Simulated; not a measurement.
# O3Se2Re2Er2, PBE +U: a self-consistent calculation at fixed positions

Program: an electronic-structure code (development build), plane waves with its own PAW datasets. The cell is a known structure type with other elements put in, at an estimated volume. It was generated, and needn't be a real material.

## Input

Lengths are in Å, energies in eV and positions fractional. Keys for the starting density, mixing and convergence are left out.

```yaml
crystal:
  lattice:
    - [0.0, 4.043782, 0.0]
    - [4.043842, 0.0, 0.0]
    - [2.021921, 2.021891, -9.150984]
  atoms:
    - { symbol: O, position: [0.25, 0.75, 0.5] }
    - { symbol: O, position: [0.75, 0.25, 0.5] }
    - { symbol: O, position: [0.5, 0.5, 0.0] }
    - { symbol: Se, position: [0.09533, 0.09533, 0.80934] }
    - { symbol: Se, position: [0.90467, 0.90467, 0.19066] }
    - { symbol: Re, position: [0.0, 0.5, 0.0] }
    - { symbol: Re, position: [0.5, 0.0, 0.0] }
    - { symbol: Er, position: [0.6837, 0.6837, 0.6326] }
    - { symbol: Er, position: [0.3163, 0.3163, 0.3674] }
kpoints:
  mp_grid: { grid: [5, 5, 2], shift: [0.5, 0.5, 0.0] }
magnetization:
  spin_polarized: false
scf:
  occupations: { method: fermi_dirac }
hamiltonian:
  pseudopotentials: { kind: paw }
  xc: pbe
  hubbard:
    projectors: all-electron-ortho-atomic
    sites:
      - { species: Er, l: f, u_eff: 7.44 }
      - { species: Re, l: d, u_eff: 2.43 }
total_charge: 1
basis:
  ecutwfc: 420
```

## Result

- Free energy: -58556.7368 eV per cell, -6506.3041 eV per atom (its zero depends on the PAW datasets)
- Energy extrapolated to zero smearing: -58556.5880 eV per cell
- Valence electrons: 123
- k-points at the start of the run: 26 (the crystal's symmetry wasn't imposed)
- Spin: not polarised

Electrons near each atom are the smooth valence density's integral over a sphere (radii in Å: O 0.95, Se 1.40, Re 1.40, Er 1.40). The spheres may overlap, only waves up to 11 Å⁻¹ are summed, and the values aren't ionic charges.

| Atom | Electrons |
|---|---|
| O 1 | 5.57 |
| O 2 | 5.57 |
| O 3 | 5.85 |
| Se 4 | 15.06 |
| Se 5 | 15.06 |
| Re 6 | 13.78 |
| Re 7 | 13.77 |
| Er 8 | 19.98 |
| Er 9 | 19.98 |

Eigenvalues of the Hubbard occupation matrices (for one spin):

- Re 6 5d: 0.33 0.40 0.60 0.73 0.84
- Re 7 5d: 0.33 0.40 0.60 0.73 0.84
- Er 8 4f: 0.00 0.83 0.99 1.00 1.00 1.00 1.00
- Er 9 4f: 0.00 0.83 0.99 1.00 1.00 1.00 1.00

Long-wave Fourier components of the smooth valence density, as its integral over the cell times exp(-iG·r), in electrons:

| h k l | d, Å | Re | Im |
|---|---|---|---|
| 0 0 1 | 9.151 | 4.93 | 0.00 |
| 0 0 2 | 4.575 | 15.9 | 0.00 |
| 0 1 0 | 3.949 | 2.20 | 0.00 |
| 0 1 1 | 3.949 | 2.20 | 0.00 |
| 1 0 0 | 3.949 | 2.20 | 0.00 |
| 1 0 1 | 3.949 | 2.19 | 0.00 |
| 0 1 2 | 3.371 | 19.9 | 0.00 |
| 0 1 -1 | 3.371 | 19.9 | 0.00 |
| 1 0 2 | 3.371 | 19.9 | 0.00 |
| 1 0 -1 | 3.371 | 19.9 | 0.00 |
| 0 0 3 | 3.050 | 15.6 | 0.00 |
| 1 1 1 | 2.859 | 29.1 | 0.00 |
| 1 -1 0 | 2.859 | 29.1 | 0.00 |
| 1 1 0 | 2.729 | -13.2 | 0.00 |

This state isn't known to be the ground state.
